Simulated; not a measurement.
# Al2Ag2F4Cl4B4, PBE: a self-consistent calculation at fixed positions

Program: an electronic-structure code (development build), plane waves with its own PAW datasets. The cell is a stack of two films. It was generated, and needn't be a real material.

## Input

Lengths are in Å, energies in eV and positions fractional. Keys for the starting density, mixing and convergence are left out.

```yaml
crystal:
  lattice:
    - [3.557166, -0.111039, 0.003966]
    - [-0.301524, 9.154143, 0.015334]
    - [0.010487, 0.014934, 9.453556]
  atoms:
    - { symbol: Al, position: [0.152764, 0.361577, 0.119565] }
    - { symbol: Al, position: [0.622671, 0.090119, 0.097527] }
    - { symbol: Ag, position: [0.069055, 0.842788, 0.111799] }
    - { symbol: Ag, position: [0.665734, 0.5809, 0.114474] }
    - { symbol: F, position: [0.742794, 0.58424, 0.562345] }
    - { symbol: F, position: [0.218655, 0.106134, 0.377901] }
    - { symbol: F, position: [0.660061, 0.051208, 0.907995] }
    - { symbol: F, position: [0.202919, 0.563165, 0.698349] }
    - { symbol: Cl, position: [0.722313, 0.95887, 0.562784] }
    - { symbol: Cl, position: [0.167529, 0.453225, 0.377814] }
    - { symbol: Cl, position: [0.650914, 0.696967, 0.878064] }
    - { symbol: Cl, position: [0.184764, 0.225239, 0.684212] }
    - { symbol: B, position: [0.68554, 0.198217, 0.438009] }
    - { symbol: B, position: [0.207146, 0.697653, 0.504276] }
    - { symbol: B, position: [0.763694, 0.493533, 0.737757] }
    - { symbol: B, position: [0.16935, 0.009909, 0.836543] }
kpoints:
  mp_grid: { grid: [5, 2, 2], shift: [0.0, 0.0, 0.0] }
magnetization:
  spin_polarized: false
scf:
  occupations: { method: gaussian, width: 0.0145 }
  lower_state_search: "off"
hamiltonian:
  pseudopotentials: { kind: paw }
  xc: pbe
basis:
  ecutwfc: 420
```

## Result

- Free energy: -24414.5239 eV per cell, -1525.9077 eV per atom (its zero depends on the PAW datasets)
- Energy extrapolated to zero smearing: -24414.5232 eV per cell
- Valence electrons: 112
- k-points at the start of the run: 12
- Spin: not polarised

Electrons near each atom are the smooth valence density's integral over a sphere (radii in Å: Al 1.40, Ag 1.40, F 0.96, Cl 1.28, B 1.15). The spheres may overlap, only waves up to 11 Å⁻¹ are summed, and the values aren't ionic charges.

| Atom | Electrons |
|---|---|
| Al 1 | 1.74 |
| Al 2 | 2.07 |
| Ag 3 | 17.89 |
| Ag 4 | 18.00 |
| F 5 | 6.64 |
| F 6 | 6.59 |
| F 7 | 6.72 |
| F 8 | 6.67 |
| Cl 9 | 6.03 |
| Cl 10 | 6.11 |
| Cl 11 | 6.15 |
| Cl 12 | 6.03 |
| B 13 | 1.90 |
| B 14 | 1.86 |
| B 15 | 2.18 |
| B 16 | 2.01 |

Long-wave Fourier components of the smooth valence density, as its integral over the cell times exp(-iG·r), in electrons:

| h k l | d, Å | Re | Im |
|---|---|---|---|
| 0 0 1 | 9.454 | 10.8 | -6.10 |
| 0 1 0 | 9.140 | -6.67 | 19.6 |
| 0 1 1 | 6.582 | 10.1 | 19.4 |
| 0 1 -1 | 6.560 | -3.25 | 18.0 |
| 0 0 2 | 4.727 | 8.54 | -24.5 |
| 0 2 0 | 4.570 | 17.0 | -20.0 |
| 0 1 2 | 4.204 | 29.4 | 21.1 |
| 0 1 -2 | 4.193 | -16.3 | -6.74 |
| 0 2 1 | 4.120 | 4.98 | 5.38 |
| 0 2 -1 | 4.109 | -12.4 | 3.75 |
| 1 0 0 | 3.552 | 6.24 | 5.59 |
| 1 -1 0 | 3.385 | 17.9 | -12.7 |
| 1 0 1 | 3.327 | -4.33 | 5.73 |
| 1 0 -1 | 3.322 | 0.17 | 16.4 |

This state isn't known to be the ground state.
